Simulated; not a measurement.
# S6O2N4, a composed functional: a self-consistent calculation at fixed positions

Program: an electronic-structure code (development build), plane waves with its own PAW datasets. The cell is a known structure type with other elements put in, at an estimated volume, with no exact symmetry. It was generated, and needn't be a real material.

## Input

Lengths are in Å, energies in eV and positions fractional. Keys for the starting density, mixing and convergence are left out.

```yaml
crystal:
  lattice:
    - [3.73828388, 4.58947134, 0.00475906]
    - [3.75778626, -4.60556642, 0.17018245]
    - [2.88711369, 0.10713055, -6.53719965]
  atoms:
    - { symbol: S, position: [0.442632, 0.267071, 0.796328] }
    - { symbol: S, position: [0.277507, 0.434057, 0.279901] }
    - { symbol: O, position: [0.212023, 0.171215, 0.986973] }
    - { symbol: O, position: [0.18649, 0.228689, 0.489405] }
    - { symbol: S, position: [0.448369, 0.970472, 0.667032] }
    - { symbol: S, position: [0.967442, 0.439173, 0.176276] }
    - { symbol: "N", position: [0.600078, 0.840658, 0.812279] }
    - { symbol: "N", position: [0.857503, 0.626499, 0.293665] }
    - { symbol: S, position: [0.746887, 0.978513, 0.910144] }
    - { symbol: S, position: [0.984996, 0.745574, 0.401369] }
    - { symbol: "N", position: [0.683176, 0.24565, 0.875824] }
    - { symbol: "N", position: [0.248507, 0.669534, 0.360934] }
kpoints:
  mp_grid: { grid: [4, 3, 3], shift: [0.5, 0.0, 0.0] }
magnetization:
  spin_polarized: false
scf:
  occupations: { method: fermi_dirac }
  lower_state_search: "off"
hamiltonian:
  pseudopotentials: { kind: paw }
  xc: { exchange: r2scan, correlation: pbe }
basis:
  ecutwfc: 500
```

## Result

- Free energy: -8102.6541 eV per cell, -675.2212 eV per atom (its zero depends on the PAW datasets)
- Energy extrapolated to zero smearing: -8102.6540 eV per cell
- Valence electrons: 68
- k-points at the start of the run: 18
- Spin: not polarised

Electrons near each atom are the smooth valence density's integral over a sphere (radii in Å: S 1.32, O 0.95, N 1.02). The spheres may overlap, only waves up to 11 Å⁻¹ are summed, and the values aren't ionic charges.

| Atom | Electrons |
|---|---|
| S 1 | 6.59 |
| S 2 | 6.50 |
| O 3 | 5.81 |
| O 4 | 5.75 |
| S 5 | 5.60 |
| S 6 | 5.72 |
| N 7 | 5.32 |
| N 8 | 5.51 |
| S 9 | 6.48 |
| S 10 | 6.78 |
| N 11 | 5.09 |
| N 12 | 5.16 |

Long-wave Fourier components of the smooth valence density, as its integral over the cell times exp(-iG·r), in electrons:

| h k l | d, Å | Re | Im |
|---|---|---|---|
| 0 0 1 | 6.600 | 1.18 | -0.84 |
| 0 1 0 | 5.580 | 0.55 | -6.10 |
| 1 0 0 | 5.485 | 0.40 | -6.46 |
| 1 0 1 | 5.110 | -12.6 | -9.92 |
| 0 1 1 | 5.032 | 13.3 | 10.4 |
| 1 -1 0 | 4.595 | 0.03 | 0.39 |
| 1 -1 1 | 3.835 | -1.80 | 2.00 |
| 0 1 -1 | 3.762 | -2.26 | -23.9 |
| 1 -1 -1 | 3.711 | 1.81 | 2.35 |
| 1 1 1 | 3.705 | 1.88 | -0.74 |
| 1 0 -1 | 3.674 | 2.54 | 24.3 |
| 1 1 0 | 3.463 | -15.5 | 4.38 |
| 1 0 2 | 3.347 | 3.29 | -8.04 |
| 0 0 2 | 3.300 | -2.82 | 15.7 |

This state isn't known to be the ground state.
